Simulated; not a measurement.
# O3FIPrBi2, PBE: a self-consistent calculation at fixed positions

Program: an electronic-structure code (development build), plane waves with its own PAW datasets. The cell is a crystal's, with a point defect. It was generated, and needn't be a real material.

## Input

Lengths are in Å, energies in eV and positions fractional. Keys for the starting density, mixing and convergence are left out.

```yaml
crystal:
  lattice:
    - [4.057064, -0.001595, 0.021277]
    - [-0.001595, 4.063887, 0.00307]
    - [0.051566, 0.007441, 9.866083]
  atoms:
    - { symbol: O, position: [0.522175, 0.982118, 0.850277] }
    - { symbol: F, position: [0.027123, 0.498467, 0.85673] }
    - { symbol: O, position: [0.476098, 0.013043, 0.149174] }
    - { symbol: O, position: [0.013387, 0.510057, 0.137109] }
    - { symbol: I, position: [0.966821, 0.002426, 0.503333] }
    - { symbol: Pr, position: [0.994713, 0.99942, 0.989852] }
    - { symbol: Bi, position: [0.503292, 0.48853, 0.724975] }
    - { symbol: Bi, position: [0.519801, 0.511197, 0.26025] }
kpoints:
  mp_grid: { grid: [5, 5, 2], shift: [0.0, 0.0, 0.0] }
magnetization:
  spin_polarized: false
scf:
  occupations: { method: fermi_dirac, width: 0.0391 }
  lower_state_search: "off"
hamiltonian:
  pseudopotentials: { kind: paw }
  xc: pbe
total_charge: -1
basis:
  ecutwfc: 420
```

## Result

- Free energy: -41743.3943 eV per cell, -5217.9243 eV per atom (its zero depends on the PAW datasets)
- Energy extrapolated to zero smearing: -41743.3212 eV per cell
- Valence electrons: 86
- k-points at the start of the run: 26
- Spin: not polarised

Electrons near each atom are the smooth valence density's integral over a sphere (radii in Å: O 0.95, F 0.96, I 1.40, Pr 1.40, Bi 1.40). The spheres may overlap, only waves up to 11 Å⁻¹ are summed, and the values aren't ionic charges.

| Atom | Electrons |
|---|---|
| O 1 | 5.63 |
| F 2 | 6.76 |
| O 3 | 5.63 |
| O 4 | 5.63 |
| I 5 | 15.15 |
| Pr 6 | 10.46 |
| Bi 7 | 12.75 |
| Bi 8 | 12.71 |

Long-wave Fourier components of the smooth valence density, as its integral over the cell times exp(-iG·r), in electrons:

| h k l | d, Å | Re | Im |
|---|---|---|---|
| 0 0 1 | 9.866 | 7.63 | 1.87 |
| 0 0 2 | 4.933 | -4.81 | -0.75 |
| 0 1 0 | 4.064 | -0.82 | 0.24 |
| 1 0 0 | 4.057 | 0.89 | 2.80 |
| 1 0 1 | 3.766 | -1.01 | -1.78 |
| 0 1 1 | 3.760 | -2.61 | 0.39 |
| 0 1 -1 | 3.756 | -4.33 | 0.68 |
| 1 0 -1 | 3.738 | -1.41 | -4.74 |
| 0 0 3 | 3.289 | -17.3 | 2.51 |
| 1 0 2 | 3.150 | 32.2 | 4.00 |
| 0 1 2 | 3.139 | 30.8 | 0.73 |
| 0 1 -2 | 3.134 | 32.3 | -1.16 |
| 1 0 -2 | 3.117 | 33.5 | -1.05 |
| 1 -1 0 | 2.872 | 11.6 | 2.34 |

This state isn't known to be the ground state.
